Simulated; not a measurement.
# Pr2Fe2C2In2, PBE: a self-consistent calculation at fixed positions

Program: an electronic-structure code (development build), plane waves with its own PAW datasets. The cell is a known structure type with other elements put in, then strained and with its atoms displaced. It was generated, and needn't be a real material.

## Input

Lengths are in Å, energies in eV and positions fractional. Keys for the starting density, mixing and convergence are left out.

```yaml
crystal:
  lattice:
    - [4.001865, 0.016699, 0.02664]
    - [0.016699, 3.971291, 0.038156]
    - [0.057458, 0.082297, 8.652254]
  atoms:
    - { symbol: Pr, position: [0.247341, 0.258512, 0.139227] }
    - { symbol: Pr, position: [0.741192, 0.762268, 0.854284] }
    - { symbol: Fe, position: [0.738446, 0.2664, 0.504528] }
    - { symbol: Fe, position: [0.24643, 0.752745, 0.499864] }
    - { symbol: C, position: [0.765867, 0.235738, 0.994496] }
    - { symbol: C, position: [0.249175, 0.749363, 0.002758] }
    - { symbol: In, position: [0.246643, 0.25951, 0.661557] }
    - { symbol: In, position: [0.761841, 0.72864, 0.337558] }
kpoints:
  mp_grid: { grid: [5, 5, 2], shift: [0.0, 0.5, 0.5] }
magnetization:
  spin_polarized: false
scf:
  occupations: { method: fermi_dirac }
  lower_state_search: "off"
hamiltonian:
  pseudopotentials: { kind: paw }
  xc: pbe
basis:
  ecutwfc: 420
```

## Result

- Free energy: -34522.5817 eV per cell, -4315.3227 eV per atom (its zero depends on the PAW datasets)
- Energy extrapolated to zero smearing: -34522.2809 eV per cell
- Valence electrons: 92
- k-points at the start of the run: 25
- Spin: not polarised

Electrons near each atom are the smooth valence density's integral over a sphere (radii in Å: Pr 1.40, Fe 1.40, C 1.06, In 1.40). The spheres may overlap, only waves up to 11 Å⁻¹ are summed, and the values aren't ionic charges.

| Atom | Electrons |
|---|---|
| Pr 1 | 10.71 |
| Pr 2 | 10.69 |
| Fe 3 | 15.89 |
| Fe 4 | 15.86 |
| C 5 | 3.66 |
| C 6 | 3.67 |
| In 7 | 11.91 |
| In 8 | 11.88 |

Long-wave Fourier components of the smooth valence density, as its integral over the cell times exp(-iG·r), in electrons:

| h k l | d, Å | Re | Im |
|---|---|---|---|
| 0 0 1 | 8.650 | -21.2 | 0.75 |
| 0 0 2 | 4.325 | 21.1 | -0.84 |
| 1 0 0 | 4.002 | 0.25 | -0.08 |
| 0 1 0 | 3.971 | -2.50 | 0.00 |
| 1 0 1 | 3.650 | 3.63 | -0.99 |
| 0 1 1 | 3.635 | 6.65 | 1.05 |
| 1 0 -1 | 3.614 | -3.00 | 0.66 |
| 0 1 -1 | 3.583 | -2.05 | -1.46 |
| 1 0 2 | 2.957 | -24.1 | -0.53 |
| 0 1 2 | 2.953 | -24.4 | -0.10 |
| 1 0 -2 | 2.918 | 22.6 | -0.58 |
| 0 1 -2 | 2.898 | 23.5 | -0.66 |
| 0 0 3 | 2.884 | -12.5 | 0.59 |
| 1 1 0 | 2.830 | 2.17 | -0.13 |

This state isn't known to be the ground state.
